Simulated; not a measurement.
# N6Mg6B2, r2SCAN: a self-consistent calculation at fixed positions

Program: an electronic-structure code (development build), plane waves with its own PAW datasets. The cell is strained, with displaced atoms. It was generated, and needn't be a real material.

## Input

Lengths are in Å, energies in eV and positions fractional. Keys for the starting density, mixing and convergence are left out.

```yaml
crystal:
  lattice:
    - [1.744036, 3.036116, -0.008561]
    - [-1.77098, 3.051678, -0.007737]
    - [-0.003726, -0.04257, 15.709299]
  atoms:
    - { symbol: "N", position: [0.312205, 0.339037, 0.244575] }
    - { symbol: "N", position: [0.677194, 0.669711, 0.751493] }
    - { symbol: "N", position: [0.998447, 0.996234, 0.08601] }
    - { symbol: "N", position: [0.013735, 0.021964, 0.581197] }
    - { symbol: "N", position: [0.980381, 0.03061, 0.421833] }
    - { symbol: "N", position: [0.991765, 0.00425, 0.910284] }
    - { symbol: Mg, position: [0.344105, 0.330976, 0.125481] }
    - { symbol: Mg, position: [0.684987, 0.635487, 0.625573] }
    - { symbol: Mg, position: [0.311809, 0.346076, 0.376106] }
    - { symbol: Mg, position: [0.664407, 0.667933, 0.879138] }
    - { symbol: Mg, position: [0.975098, 0.009541, 0.246407] }
    - { symbol: Mg, position: [0.011145, 0.011456, 0.7509] }
    - { symbol: B, position: [0.97338, 0.027293, 0.995493] }
    - { symbol: B, position: [0.01019, 0.005716, 0.504491] }
kpoints:
  mp_grid: { grid: [6, 6, 2], shift: [0.0, 0.0, 0.0] }
magnetization:
  spin_polarized: false
scf:
  occupations: { method: methfessel_paxton, width: 0.0117 }
  lower_state_search: "off"
hamiltonian:
  pseudopotentials: { kind: paw }
  xc: r2scan
basis:
  ecutwfc: 500
```

## Result

- Free energy: -14193.6330 eV per cell, -1013.8309 eV per atom (its zero depends on the PAW datasets)
- Energy extrapolated to zero smearing: -14193.6330 eV per cell
- Valence electrons: 96
- k-points at the start of the run: 40
- Spin: not polarised

Electrons near each atom are the smooth valence density's integral over a sphere (radii in Å: N 1.02, Mg 1.40, B 1.15). The spheres may overlap, only waves up to 11 Å⁻¹ are summed, and the values aren't ionic charges.

| Atom | Electrons |
|---|---|
| N 1 | 5.06 |
| N 2 | 5.04 |
| N 3 | 5.11 |
| N 4 | 5.41 |
| N 5 | 5.26 |
| N 6 | 5.23 |
| Mg 7 | 9.79 |
| Mg 8 | 9.57 |
| Mg 9 | 9.41 |
| Mg 10 | 9.64 |
| Mg 11 | 9.64 |
| Mg 12 | 9.65 |
| B 13 | 4.12 |
| B 14 | 5.09 |

Long-wave Fourier components of the smooth valence density, as the integral over the cell of the density times exp(-iG·r), in electrons:

| h k l | d, Å | Re | Im |
|---|---|---|---|
| 0 0 1 | 15.709 | 0.35 | 0.21 |
| 0 0 2 | 7.855 | -13.3 | -0.58 |
| 0 0 3 | 5.236 | -2.45 | 0.54 |
| 0 0 4 | 3.927 | -12.1 | 2.11 |
| 0 0 5 | 3.142 | 0.51 | 0.26 |
| 0 1 0 | 3.056 | 11.7 | -2.88 |
| 1 1 0 | 3.044 | 13.1 | -1.67 |
| 1 0 0 | 3.032 | 14.9 | 1.14 |
| 0 1 -1 | 3.001 | 23.9 | 1.35 |
| 0 1 1 | 2.998 | -21.7 | 1.28 |
| 1 1 -1 | 2.991 | -25.4 | 0.97 |
| 1 1 1 | 2.985 | 25.4 | 2.22 |
| 1 0 -1 | 2.979 | 20.7 | 0.36 |
| 1 0 1 | 2.976 | -24.0 | 0.91 |

This state isn't known to be the ground state.
